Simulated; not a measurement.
# Ge2SiY4, r2SCAN: a self-consistent calculation at fixed positions

Program: an electronic-structure code (development build), plane waves with its own PAW datasets. The cell is a known structure type with other elements put in, then strained and with its atoms displaced. It was generated, and needn't be a real material.

## Input

Lengths are in Å, energies in eV and positions fractional. Keys for the starting density, mixing and convergence are left out.

```yaml
crystal:
  lattice:
    - [5.560376, 0.023048, -0.005385]
    - [-2.760228, 4.8255, 0.017218]
    - [-2.780907, 1.623781, 7.547075]
  atoms:
    - { symbol: Ge, position: [0.398444, 0.611352, 0.218623] }
    - { symbol: Ge, position: [0.251367, 0.699635, 0.801472] }
    - { symbol: Si, position: [0.098635, 0.849695, 0.390409] }
    - { symbol: "Y", position: [0.857496, 0.197464, 0.504669] }
    - { symbol: "Y", position: [0.717322, 0.309422, 0.108975] }
    - { symbol: "Y", position: [0.988876, 0.975835, 0.039918] }
    - { symbol: "Y", position: [0.514728, 0.415797, 0.614598] }
kpoints:
  mp_grid: { grid: [4, 4, 3], shift: [0.0, 0.0, 0.0] }
magnetization:
  spin_polarized: false
scf:
  occupations: { method: methfessel_paxton, width: 0.0343 }
  lower_state_search: "off"
hamiltonian:
  pseudopotentials: { kind: paw }
  xc: r2scan
basis:
  ecutwfc: 500
```

## Result

- Free energy: -24681.7938 eV per cell, -3525.9705 eV per atom (its zero depends on the PAW datasets)
- Energy extrapolated to zero smearing: -24681.7938 eV per cell
- Valence electrons: 76
- k-points at the start of the run: 26
- Spin: not polarised

Electrons near each atom are the smooth valence density's integral over a sphere (radii in Å: Ge 1.40, Si 1.40, Y 1.40). The spheres may overlap, only waves up to 11 Å⁻¹ are summed, and the values aren't ionic charges.

| Atom | Electrons |
|---|---|
| Ge 1 | 12.72 |
| Ge 2 | 12.51 |
| Si 3 | 3.05 |
| Y 4 | 8.88 |
| Y 5 | 8.90 |
| Y 6 | 8.86 |
| Y 7 | 8.78 |

Long-wave Fourier components of the smooth valence density, as its integral over the cell times exp(-iG·r), in electrons:

| h k l | d, Å | Re | Im |
|---|---|---|---|
| 0 0 1 | 7.539 | 4.08 | -4.44 |
| 1 0 0 | 4.732 | -4.28 | -5.52 |
| 0 1 0 | 4.724 | -10.7 | 3.64 |
| 1 -1 -1 | 4.703 | -7.28 | 5.56 |
| 0 1 1 | 4.457 | 0.20 | 9.33 |
| 1 0 -1 | 4.446 | -3.89 | -6.39 |
| 1 -1 0 | 4.414 | -5.12 | 9.96 |
| 0 0 2 | 3.770 | -4.26 | -12.0 |
| 1 0 1 | 3.679 | 9.86 | -1.32 |
| 1 -1 -2 | 3.670 | 10.9 | 0.79 |
| 0 1 -1 | 3.665 | 6.04 | 7.75 |
| 0 1 2 | 3.314 | 3.24 | -13.8 |
| 1 0 -2 | 3.302 | 4.42 | 11.6 |
| 1 -1 1 | 3.285 | 4.47 | -8.06 |

This state isn't known to be the ground state.
